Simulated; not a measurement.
# V4Hf2, PBE: a self-consistent calculation at fixed positions

Program: an electronic-structure code (development build), plane waves with its own PAW datasets. The cell matches entry 1537905 of the Crystallography Open Database, at 1.001 times its volume per atom.

## Input

Lengths are in Å, energies in eV and positions fractional. Keys for the starting density, mixing and convergence are left out.

```yaml
crystal:
  lattice:
    - [0.0, 3.707572, 3.707572]
    - [3.707572, 0.0, 3.707572]
    - [3.707572, 3.707572, 0.0]
  atoms:
    - { symbol: V, position: [0.625, 0.625, 0.625] }
    - { symbol: V, position: [0.125, 0.625, 0.625] }
    - { symbol: V, position: [0.625, 0.625, 0.125] }
    - { symbol: V, position: [0.625, 0.125, 0.625] }
    - { symbol: Hf, position: [0.0, 0.0, 0.0] }
    - { symbol: Hf, position: [0.25, 0.25, 0.25] }
kpoints:
  mp_grid: { grid: [4, 4, 4], shift: [0.0, 0.0, 0.0] }
magnetization:
  spin_polarized: false
scf:
  occupations: { method: fermi_dirac }
  lower_state_search: "off"
hamiltonian:
  pseudopotentials: { kind: paw }
  xc: pbe
basis:
  ecutwfc: 420
```

## Result

- Free energy: -43092.3383 eV per cell, -7182.0564 eV per atom (its zero depends on the PAW datasets)
- Energy extrapolated to zero smearing: -43092.1033 eV per cell
- Valence electrons: 104
- k-points at the start of the run: 8
- Spin: not polarised

Electrons near each atom are the smooth valence density's integral over a sphere (radii in Å: V 1.40, Hf 1.40). The spheres may overlap, only waves up to 11 Å⁻¹ are summed, and the values aren't ionic charges.

| Atom | Electrons |
|---|---|
| V 1 | 12.37 |
| V 2 | 12.37 |
| V 3 | 12.37 |
| V 4 | 12.37 |
| Hf 5 | 23.97 |
| Hf 6 | 23.97 |

Long-wave Fourier components of the smooth valence density, as its integral over the cell times exp(-iG·r), in electrons:

| h k l | d, Å | Re | Im |
|---|---|---|---|
| 1 1 1 | 4.281 | 6.40 | 6.40 |
| 0 0 1 | 4.281 | 6.40 | -6.40 |
| 0 1 0 | 4.281 | 6.40 | -6.40 |
| 1 0 0 | 4.281 | 6.40 | -6.40 |
| 1 2 1 | 2.622 | 31.5 | 0.00 |
| 2 1 1 | 2.622 | 31.5 | 0.00 |
| 0 1 -1 | 2.622 | 31.5 | 0.00 |
| 1 0 -1 | 2.622 | 31.5 | 0.00 |
| 1 1 2 | 2.622 | 31.5 | 0.00 |
| 1 -1 0 | 2.622 | 31.5 | 0.00 |
| 0 1 2 | 2.236 | 22.7 | 22.7 |
| 0 2 1 | 2.236 | 22.7 | 22.7 |
| 1 0 2 | 2.236 | 22.7 | 22.7 |
| 2 0 1 | 2.236 | 22.7 | 22.7 |

This state isn't known to be the ground state.
